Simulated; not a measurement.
# Tl2K2O2, PBEsol: a self-consistent calculation at fixed positions

Program: an electronic-structure code (development build), plane waves with its own PAW datasets. The cell is strained, with displaced atoms. It was generated, and needn't be a real material.

## Input

Lengths are in Å, energies in eV and positions fractional. Keys for the starting density, mixing and convergence are left out.

```yaml
crystal:
  lattice:
    - [0.000802, 3.574587, -0.007466]
    - [6.355179, -1.785869, 0.028296]
    - [1.740279, 0.012822, -5.96696]
  atoms:
    - { symbol: Tl, position: [0.403091, 0.733102, 0.83107] }
    - { symbol: Tl, position: [0.590307, 0.269583, 0.121043] }
    - { symbol: K, position: [0.192722, 0.260635, 0.67079] }
    - { symbol: K, position: [0.829836, 0.737951, 0.339428] }
    - { symbol: O, position: [0.729734, 0.514246, 0.766016] }
    - { symbol: O, position: [0.261701, 0.504665, 0.267509] }
kpoints:
  mp_grid: { grid: [5, 3, 3], shift: [0.0, 0.5, 0.5] }
magnetization:
  spin_polarized: false
scf:
  occupations: { method: fermi_dirac }
  lower_state_search: "off"
hamiltonian:
  pseudopotentials: { kind: paw }
  xc: pbesol
basis:
  ecutwfc: 420
```

## Result

- Free energy: -26745.1192 eV per cell, -4457.5199 eV per atom (its zero depends on the PAW datasets)
- Energy extrapolated to zero smearing: -26745.1191 eV per cell
- Valence electrons: 56
- k-points at the start of the run: 23
- Spin: not polarised

Electrons near each atom are the smooth valence density's integral over a sphere (radii in Å: Tl 1.40, K 1.40, O 0.95). The spheres may overlap, only waves up to 11 Å⁻¹ are summed, and the values aren't ionic charges.

| Atom | Electrons |
|---|---|
| Tl 1 | 11.30 |
| Tl 2 | 11.26 |
| K 3 | 7.95 |
| K 4 | 7.97 |
| O 5 | 5.58 |
| O 6 | 5.49 |

Long-wave Fourier components of the smooth valence density, as the integral over the cell of the density times exp(-iG·r), in electrons:

| h k l | d, Å | Re | Im |
|---|---|---|---|
| 0 1 0 | 6.108 | -15.0 | 0.72 |
| 0 0 1 | 5.974 | 5.48 | 2.15 |
| 0 1 1 | 5.020 | -4.68 | -2.67 |
| 0 1 -1 | 3.780 | 2.65 | -2.36 |
| 1 -1 0 | 3.431 | 3.82 | -0.87 |
| 1 0 0 | 3.430 | -9.43 | -0.68 |
| 0 2 1 | 3.087 | -1.75 | -1.04 |
| 1 0 1 | 3.085 | -4.31 | -0.09 |
| 1 -1 -1 | 3.075 | -3.43 | -2.45 |
| 0 2 0 | 3.054 | -14.8 | -0.92 |
| 0 1 2 | 3.034 | -12.3 | -5.70 |
| 0 0 2 | 2.987 | -17.2 | 1.20 |
| 1 -1 1 | 2.885 | -12.5 | -1.62 |
| 1 0 -1 | 2.875 | -13.4 | 3.13 |

This state isn't known to be the ground state.
